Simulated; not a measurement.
# RhLiO2, a composed functional: a self-consistent calculation at fixed positions

Program: an electronic-structure code (development build), plane waves with its own PAW datasets. The cell matches entry 1008161 of the Crystallography Open Database, at 1.007 times its volume per atom.

## Input

Lengths are in Å, energies in eV and positions fractional. Keys for the starting density, mixing and convergence are left out.

```yaml
crystal:
  lattice:
    - [3.027108, 0.0, 0.0]
    - [-1.513554, 2.621556, 0.0]
    - [-1.513554, 0.873852, 4.77789]
  atoms:
    - { symbol: Rh, position: [0.0, 0.0, 0.0], spin: 1.0 }
    - { symbol: Li, position: [0.5, 0.5, 0.5] }
    - { symbol: O, position: [0.25, 0.75, 0.75] }
    - { symbol: O, position: [0.75, 0.25, 0.25] }
kpoints:
  mp_grid: { grid: [4, 4, 2], shift: [0, 0, 0] }
magnetization:
  spin_polarized: true
scf:
  occupations: { method: gaussian, width: 0.0114 }
hamiltonian:
  pseudopotentials: { kind: paw }
  xc:
    exchange: pbe
    correlation: pbe
    exx: { coeff: 0.336, omega: 0.108 }
basis:
  ecutwfc: 420
```

## Result

The hybrid ran on the mesh above. Its free energy and density were then corrected to a 7×7×4 mesh, by adding the change that a PBE run showed between the two meshes.

- Free energy: -7744.9603 eV per cell, -1936.2401 eV per atom (its zero depends on the PAW datasets)
- Valence electrons: 32
- k-points at the start of the run: 14
- Spin: collinear, with every site's spin moment under 0.01 μB

Electrons near each atom are the smooth valence density's integral over a sphere (radii in Å: Rh 1.40, Li 1.40, O 0.95). The spheres may overlap, only waves up to 11 Å⁻¹ are summed, and the values aren't ionic charges.

| Atom | Electrons |
|---|---|
| Rh 1 | 16.34 |
| Li 2 | 3.29 |
| O 3 | 5.69 |
| O 4 | 5.69 |

Long-wave Fourier components of the smooth valence density, as its integral over the cell times exp(-iG·r), in electrons:

| h k l | d, Å | Re | Im |
|---|---|---|---|
| 0 0 1 | 4.778 | 11.4 | 0.00 |
| 0 1 0 | 2.579 | 7.51 | 0.00 |
| 1 0 0 | 2.579 | 7.51 | 0.00 |
| 1 -1 -1 | 2.579 | 7.51 | 0.00 |
| 0 1 1 | 2.462 | 2.78 | 0.00 |
| 1 0 -1 | 2.462 | 2.78 | 0.00 |
| 1 -1 0 | 2.462 | 2.78 | 0.00 |
| 0 0 2 | 2.389 | 2.75 | 0.00 |
| 0 1 -1 | 2.116 | 15.2 | 0.00 |
| 1 0 1 | 2.116 | 15.2 | 0.00 |
| 1 -1 -2 | 2.116 | 15.2 | 0.00 |
| 0 1 2 | 1.935 | 4.95 | 0.00 |
| 1 0 -2 | 1.935 | 4.95 | 0.00 |
| 1 -1 1 | 1.935 | 4.95 | 0.00 |

This state isn't known to be the ground state.
